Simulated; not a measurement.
# Cr4F20Ca4, a composed functional: a self-consistent calculation at fixed positions

Program: an electronic-structure code (development build), plane waves with its own PAW datasets. The cell is a slab in vacuum. It was generated, and needn't be a real material.

## Input

Lengths are in Å, energies in eV and positions fractional. Keys for the starting density, mixing and convergence are left out.

```yaml
crystal:
  lattice:
    - [9.895697, 0.0, 0.0]
    - [-0.5708, 5.467833, 0.0]
    - [0.0, 0.0, 24.01222147]
  atoms:
    - { symbol: Cr, position: [0.28573, 0.280054, 0.46553167] }
    - { symbol: Cr, position: [0.666519, 0.73207, 0.61800272] }
    - { symbol: Cr, position: [0.601511, 0.576966, 0.38339753] }
    - { symbol: Cr, position: [0.975192, 0.031465, 0.53780804] }
    - { symbol: F, position: [0.295556, 0.070406, 0.41379594] }
    - { symbol: F, position: [0.665937, 0.442876, 0.57104122] }
    - { symbol: F, position: [0.601642, 0.818002, 0.43559723] }
    - { symbol: F, position: [0.998743, 0.260616, 0.60273371] }
    - { symbol: F, position: [0.917396, 0.158708, 0.35627864] }
    - { symbol: F, position: [0.304556, 0.579508, 0.517142] }
    - { symbol: F, position: [0.95801, 0.781495, 0.47989532] }
    - { symbol: F, position: [0.33728, 0.183166, 0.63963848] }
    - { symbol: Ca, position: [0.925099, 0.522828, 0.42257029] }
    - { symbol: Ca, position: [0.306792, 0.86987, 0.57157123] }
    - { symbol: Ca, position: [0.268102, 0.74337, 0.35398641] }
    - { symbol: Ca, position: [0.65004, 0.156935, 0.50870288] }
    - { symbol: F, position: [0.044168, 0.755047, 0.35889356] }
    - { symbol: F, position: [0.428759, 0.162646, 0.50678599] }
    - { symbol: F, position: [0.684489, 0.390611, 0.43667563] }
    - { symbol: F, position: [0.060332, 0.781533, 0.59240195] }
    - { symbol: F, position: [0.148307, 0.447706, 0.42897216] }
    - { symbol: F, position: [0.533774, 0.884313, 0.57147007] }
    - { symbol: F, position: [0.889782, 0.204695, 0.49747997] }
    - { symbol: F, position: [0.249151, 0.639699, 0.64601359] }
    - { symbol: F, position: [0.788529, 0.680481, 0.36222657] }
    - { symbol: F, position: [0.165496, 0.134166, 0.51645734] }
    - { symbol: F, position: [0.424872, 0.500546, 0.41907343] }
    - { symbol: F, position: [0.787297, 0.907586, 0.56176194] }
kpoints:
  mp_grid: { grid: [2, 4, 1], shift: [0.5, 0.5, 0.0] }
magnetization:
  spin_polarized: false
scf:
  occupations: { method: fermi_dirac }
  lower_state_search: "off"
hamiltonian:
  pseudopotentials: { kind: paw }
  xc: { exchange: { rpw86: 0.45, pbe: 0.55 }, correlation: lda }
efield:
  axis: 3
  dipole_correction: true
basis:
  ecutwfc: 420
```

## Result

- Free energy: -37470.2970 eV per cell, -1338.2249 eV per atom (its zero depends on the PAW datasets)
- Energy extrapolated to zero smearing: -37469.5546 eV per cell
- Valence electrons: 236
- k-points at the start of the run: 4
- Spin: not polarised

Electrons near each atom are the smooth valence density's integral over a sphere (radii in Å: Cr 1.40, F 0.96, Ca 1.40). The spheres may overlap, only waves up to 11 Å⁻¹ are summed, and the values aren't ionic charges.

| Atom | Electrons |
|---|---|
| Cr 1 | 14.63 |
| Cr 2 | 13.08 |
| Cr 3 | 13.83 |
| Cr 4 | 14.41 |
| F 5 | 6.80 |
| F 6 | 6.71 |
| F 7 | 6.71 |
| F 8 | 6.57 |
| F 9 | 6.58 |
| F 10 | 6.72 |
| F 11 | 6.76 |
| F 12 | 6.53 |
| Ca 13 | 8.70 |
| Ca 14 | 8.62 |
| Ca 15 | 8.33 |
| Ca 16 | 8.59 |
| F 17 | 6.68 |
| F 18 | 6.77 |
| F 19 | 6.77 |
| F 20 | 6.60 |
| F 21 | 6.73 |
| F 22 | 6.73 |
| F 23 | 6.85 |
| F 24 | 6.52 |
| F 25 | 6.68 |
| F 26 | 6.77 |
| F 27 | 6.74 |
| F 28 | 6.74 |

Long-wave Fourier components of the smooth valence density, as its integral over the cell times exp(-iG·r), in electrons:

| h k l | d, Å | Re | Im |
|---|---|---|---|
| 0 0 1 | 24.012 | -199 | -10.4 |
| 0 0 2 | 12.006 | 111 | 12.0 |
| 1 0 0 | 9.842 | 2.14 | -4.82 |
| 1 0 1 | 9.107 | 2.33 | -0.78 |
| 1 0 -1 | 9.107 | -5.18 | 7.75 |
| 0 0 3 | 8.004 | -18.8 | -3.49 |
| 1 0 2 | 7.612 | -1.57 | 0.58 |
| 1 0 -2 | 7.612 | 2.57 | -3.65 |
| 1 0 3 | 6.210 | -7.43 | 9.48 |
| 1 0 -3 | 6.210 | 3.90 | -3.85 |
| 0 0 4 | 6.003 | -34.1 | -8.17 |
| 0 1 0 | 5.468 | -0.49 | 12.6 |
| 0 1 1 | 5.331 | -1.29 | 16.1 |
| 0 1 -1 | 5.331 | -5.31 | -21.8 |

This state isn't known to be the ground state.
